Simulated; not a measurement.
# Cr2Mn2F10, r2SCAN: a self-consistent calculation at fixed positions

Program: an electronic-structure code (development build), plane waves with its own PAW datasets. The cell is a slab in vacuum. It was generated, and needn't be a real material.

## Input

Lengths are in Å, energies in eV and positions fractional. Keys for the starting density, mixing and convergence are left out.

```yaml
crystal:
  lattice:
    - [5.445074, 0.0, 0.0]
    - [-2.29541, 13.426752, 0.0]
    - [0.0, 0.0, 19.04174877]
  atoms:
    - { symbol: Cr, position: [0.881905, 0.172371, 0.47923554] }
    - { symbol: Cr, position: [0.217765, 0.414802, 0.55097335] }
    - { symbol: Mn, position: [0.71481, 0.552699, 0.44638757] }
    - { symbol: Mn, position: [0.049176, 0.792839, 0.51364407] }
    - { symbol: F, position: [0.460123, 0.53827, 0.55361243] }
    - { symbol: F, position: [0.982215, 0.288628, 0.54211121] }
    - { symbol: F, position: [0.803188, 0.676966, 0.54938284] }
    - { symbol: F, position: [0.349328, 0.408979, 0.45718921] }
    - { symbol: F, position: [0.627479, 0.149174, 0.54736585] }
    - { symbol: F, position: [0.415876, 0.93552, 0.50294505] }
    - { symbol: F, position: [0.120809, 0.113456, 0.54402825] }
    - { symbol: F, position: [0.930739, 0.468746, 0.5060165] }
    - { symbol: F, position: [0.319422, 0.714556, 0.55295667] }
    - { symbol: F, position: [0.828004, 0.871789, 0.45379496] }
kpoints:
  mp_grid: { grid: [4, 2, 1], shift: [0.5, 0.5, 0.0] }
magnetization:
  spin_polarized: false
scf:
  occupations: { method: fermi_dirac }
  lower_state_search: "off"
hamiltonian:
  pseudopotentials: { kind: paw }
  xc: r2scan
efield:
  axis: 3
  dipole_correction: true
  amplitude: 0.217
basis:
  ecutwfc: 500
```

## Result

- Free energy: -22650.2636 eV per cell, -1617.8760 eV per atom (its zero depends on the PAW datasets)
- Energy extrapolated to zero smearing: -22649.8478 eV per cell
- Valence electrons: 128
- k-points at the start of the run: 4
- Spin: not polarised

Electrons near each atom are the smooth valence density's integral over a sphere (radii in Å: Cr 1.40, Mn 1.40, F 0.96). The spheres may overlap, only waves up to 11 Å⁻¹ are summed, and the values aren't ionic charges.

| Atom | Electrons |
|---|---|
| Cr 1 | 13.06 |
| Cr 2 | 13.25 |
| Mn 3 | 13.62 |
| Mn 4 | 13.74 |
| F 5 | 6.64 |
| F 6 | 6.71 |
| F 7 | 6.60 |
| F 8 | 6.68 |
| F 9 | 6.61 |
| F 10 | 6.52 |
| F 11 | 6.57 |
| F 12 | 6.68 |
| F 13 | 6.57 |
| F 14 | 6.58 |

Long-wave Fourier components of the smooth valence density, as its integral over the cell times exp(-iG·r), in electrons:

| h k l | d, Å | Re | Im |
|---|---|---|---|
| 0 0 1 | 19.042 | -123 | 8.14 |
| 0 1 0 | 13.427 | -19.9 | 0.62 |
| 0 1 1 | 10.973 | 19.6 | -1.51 |
| 0 1 -1 | 10.973 | 16.8 | 0.45 |
| 0 0 2 | 9.521 | 108 | -15.2 |
| 0 1 2 | 7.766 | -15.9 | 2.14 |
| 0 1 -2 | 7.766 | -11.1 | -1.53 |
| 0 2 0 | 6.713 | 0.50 | -1.71 |
| 0 0 3 | 6.347 | -85.8 | 20.4 |
| 0 2 1 | 6.331 | 2.26 | -4.08 |
| 0 2 -1 | 6.331 | -2.47 | 6.46 |
| 0 1 3 | 5.738 | 9.60 | -2.50 |
| 0 1 -3 | 5.738 | 3.71 | 2.40 |
| 0 2 2 | 5.487 | -5.38 | 10.1 |

This state isn't known to be the ground state.
